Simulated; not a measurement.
# AgTb, PBE: a self-consistent calculation at fixed positions

Program: an electronic-structure code (development build), plane waves with its own PAW datasets. The cell is a known structure type with other elements put in, then strained and with its atoms displaced. It was generated, and needn't be a real material.

## Input

Lengths are in Å, energies in eV and positions fractional. Keys for the starting density, mixing and convergence are left out.

```yaml
crystal:
  lattice:
    - [3.538908, -0.067156, 0.101359]
    - [-0.067156, 3.569699, 0.118666]
    - [0.102561, 0.120073, 3.630528]
  atoms:
    - { symbol: Ag, position: [0.114101, 0.088963, 0.924387] }
    - { symbol: Tb, position: [0.51645, 0.631316, 0.552555] }
kpoints:
  mp_grid: { grid: [5, 5, 5], shift: [0.5, 0.5, 0.0] }
magnetization:
  spin_polarized: false
scf:
  occupations: { method: fermi_dirac }
  lower_state_search: "off"
hamiltonian:
  pseudopotentials: { kind: paw }
  xc: pbe
basis:
  ecutwfc: 420
```

## Result

- Free energy: -17529.0802 eV per cell, -8764.5401 eV per atom (its zero depends on the PAW datasets)
- Energy extrapolated to zero smearing: -17528.6737 eV per cell
- Valence electrons: 38
- k-points at the start of the run: 63
- Spin: not polarised

Electrons near each atom are the smooth valence density's integral over a sphere (radii in Å: Ag 1.40, Tb 1.40). The spheres may overlap, only waves up to 11 Å⁻¹ are summed, and the values aren't ionic charges.

| Atom | Electrons |
|---|---|
| Ag 1 | 18.27 |
| Tb 2 | 17.03 |

Long-wave Fourier components of the smooth valence density, as the integral over the cell of the density times exp(-iG·r), in electrons:

| h k l | d, Å | Re | Im |
|---|---|---|---|
| 0 0 1 | 3.620 | 0.12 | 10.8 |
| 0 1 0 | 3.562 | 3.08 | 2.14 |
| 1 0 0 | 3.533 | -2.39 | -7.91 |
| 0 1 1 | 2.630 | 15.5 | -10.5 |
| 1 0 1 | 2.606 | 20.3 | -7.05 |
| 1 -1 0 | 2.561 | 18.5 | 5.00 |
| 1 1 0 | 2.459 | 8.95 | -18.0 |
| 1 0 -1 | 2.457 | 13.4 | -7.62 |
| 0 1 -1 | 2.457 | 14.0 | -13.8 |
| 1 1 1 | 2.122 | 3.62 | 1.61 |
| 1 -1 -1 | 2.097 | 2.93 | -12.4 |
| 1 -1 1 | 2.084 | 0.68 | -0.41 |
| 1 1 -1 | 1.956 | -7.71 | -3.60 |
| 0 0 2 | 1.810 | 9.37 | 1.75 |

This state isn't known to be the ground state. Spin polarisation was switched off, and a magnetic state may lie much lower.
